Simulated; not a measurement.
# LuPb2, LDA: a self-consistent calculation at fixed positions

Program: an electronic-structure code (development build), plane waves with its own PAW datasets. The cell matches entry 1522501 of the Crystallography Open Database, at 0.992 times its volume per atom.

## Input

Lengths are in Å, energies in eV and positions fractional. Keys for the starting density, mixing and convergence are left out.

```yaml
crystal:
  lattice:
    - [-1.84835112, 1.84835112, 6.54336544]
    - [1.84835112, -1.84835112, 6.54336544]
    - [1.84835112, 1.84835112, -6.54336544]
  atoms:
    - { symbol: Lu, position: [0.0, 0.0, 0.0] }
    - { symbol: Pb, position: [0.333, 0.333, 0.0] }
    - { symbol: Pb, position: [0.667, 0.667, 0.0] }
kpoints:
  mp_grid: { grid: [5, 5, 7], shift: [0.5, 0.5, 0.5] }
magnetization:
  spin_polarized: false
scf:
  occupations: { method: fermi_dirac, width: 0.0511 }
  lower_state_search: "off"
hamiltonian:
  pseudopotentials: { kind: paw }
  xc: lda
basis:
  ecutwfc: 420
```

## Result

- Free energy: -37697.9175 eV per cell, -12565.9725 eV per atom (its zero depends on the PAW datasets)
- Energy extrapolated to zero smearing: -37697.9054 eV per cell
- Valence electrons: 53
- k-points at the start of the run: 54
- Spin: not polarised

Electrons near each atom are the smooth valence density's integral over a sphere (radii in Å: Lu 1.40, Pb 1.40). The spheres may overlap, only waves up to 11 Å⁻¹ are summed, and the values aren't ionic charges.

| Atom | Electrons |
|---|---|
| Lu 1 | 22.76 |
| Pb 2 | 12.03 |
| Pb 3 | 12.03 |

Long-wave Fourier components of the smooth valence density, as its integral over the cell times exp(-iG·r), in electrons:

| h k l | d, Å | Re | Im |
|---|---|---|---|
| 1 1 -1 | 6.543 | 10.5 | 0.00 |
| 1 0 -1 | 3.558 | 9.93 | 0.00 |
| 0 1 0 | 3.558 | 9.93 | 0.00 |
| 0 1 -1 | 3.558 | 9.93 | 0.00 |
| 1 0 0 | 3.558 | 9.93 | 0.00 |
| 2 2 -2 | 3.272 | 9.96 | 0.00 |
| 2 1 -2 | 2.820 | 30.4 | 0.00 |
| 1 2 -2 | 2.820 | 30.4 | 0.00 |
| 1 2 -1 | 2.820 | 30.4 | 0.00 |
| 2 1 -1 | 2.820 | 30.4 | 0.00 |
| 1 -1 0 | 2.614 | 28.3 | 0.00 |
| 0 0 1 | 2.614 | 28.3 | 0.00 |
| 1 1 -2 | 2.427 | 9.06 | 0.00 |
| 2 0 -1 | 2.427 | 9.07 | 0.00 |

This state isn't known to be the ground state.
